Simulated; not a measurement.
# S6Tl6B2, PBE: a self-consistent calculation at fixed positions

Program: an electronic-structure code (development build), plane waves with its own PAW datasets. The cell is disordered. It was generated, and needn't be a real material.

## Input

Lengths are in Å, energies in eV and positions fractional. Keys for the starting density, mixing and convergence are left out.

```yaml
crystal:
  lattice:
    - [6.602095, 0.680028, 5.423932]
    - [0.47866, 8.259358, -1.54322]
    - [-2.141334, 0.53888, 5.396122]
  atoms:
    - { symbol: S, position: [0.849075, 0.77069, 0.711242] }
    - { symbol: S, position: [0.153326, 0.750375, 0.308669] }
    - { symbol: Tl, position: [0.160313, 0.445081, 0.691693] }
    - { symbol: Tl, position: [0.837254, 0.193868, 0.825234] }
    - { symbol: Tl, position: [0.938694, 0.452856, 0.295407] }
    - { symbol: Tl, position: [0.581177, 0.246224, 0.411042] }
    - { symbol: B, position: [0.263554, 0.115858, 0.377077] }
    - { symbol: B, position: [0.844459, 0.798482, 0.177969] }
    - { symbol: S, position: [0.465179, 0.115883, 0.919758] }
    - { symbol: S, position: [0.966998, 0.081575, 0.270398] }
    - { symbol: S, position: [0.523906, 0.880488, 0.39444] }
    - { symbol: S, position: [0.630861, 0.566631, 0.173839] }
    - { symbol: Tl, position: [0.188278, 0.876547, 0.809645] }
    - { symbol: Tl, position: [0.511622, 0.615465, 0.738924] }
kpoints:
  mp_grid: { grid: [3, 2, 3], shift: [0.0, 0.5, 0.5] }
magnetization:
  spin_polarized: false
scf:
  occupations: { method: fermi_dirac }
  lower_state_search: "off"
hamiltonian:
  pseudopotentials: { kind: paw }
  xc: pbe
basis:
  ecutwfc: 420
```

## Result

- Free energy: -74379.3859 eV per cell, -5312.8133 eV per atom (its zero depends on the PAW datasets)
- Energy extrapolated to zero smearing: -74379.2396 eV per cell
- Valence electrons: 120
- k-points at the start of the run: 9
- Spin: not polarised

Electrons near each atom are the smooth valence density's integral over a sphere (radii in Å: S 1.32, Tl 1.40, B 1.15). The spheres may overlap, only waves up to 11 Å⁻¹ are summed, and the values aren't ionic charges.

| Atom | Electrons |
|---|---|
| S 1 | 4.93 |
| S 2 | 4.93 |
| Tl 3 | 11.13 |
| Tl 4 | 11.13 |
| Tl 5 | 11.16 |
| Tl 6 | 11.15 |
| B 7 | 1.91 |
| B 8 | 1.91 |
| S 9 | 4.98 |
| S 10 | 5.01 |
| S 11 | 4.93 |
| S 12 | 5.00 |
| Tl 13 | 11.14 |
| Tl 14 | 11.14 |

Long-wave Fourier components of the smooth valence density, as the integral over the cell of the density times exp(-iG·r), in electrons:

| h k l | d, Å | Re | Im |
|---|---|---|---|
| 0 1 0 | 8.367 | -6.95 | -2.91 |
| 1 0 0 | 8.143 | 4.13 | 4.45 |
| 1 1 0 | 5.952 | 11.4 | -4.81 |
| 1 -1 0 | 5.726 | -14.3 | -1.27 |
| 0 0 1 | 5.511 | -9.06 | 10.6 |
| 1 0 1 | 5.416 | 16.8 | -2.02 |
| 0 1 -1 | 4.847 | 13.7 | 2.65 |
| 1 -1 1 | 4.721 | -10.5 | 5.94 |
| 0 1 1 | 4.392 | 1.09 | 4.26 |
| 1 1 1 | 4.391 | 5.33 | 4.52 |
| 0 2 0 | 4.184 | -3.83 | -1.57 |
| 2 0 0 | 4.071 | 11.2 | -8.73 |
| 1 0 -1 | 4.019 | -7.21 | 3.31 |
| 2 0 1 | 3.910 | -6.62 | -4.46 |

This state isn't known to be the ground state.
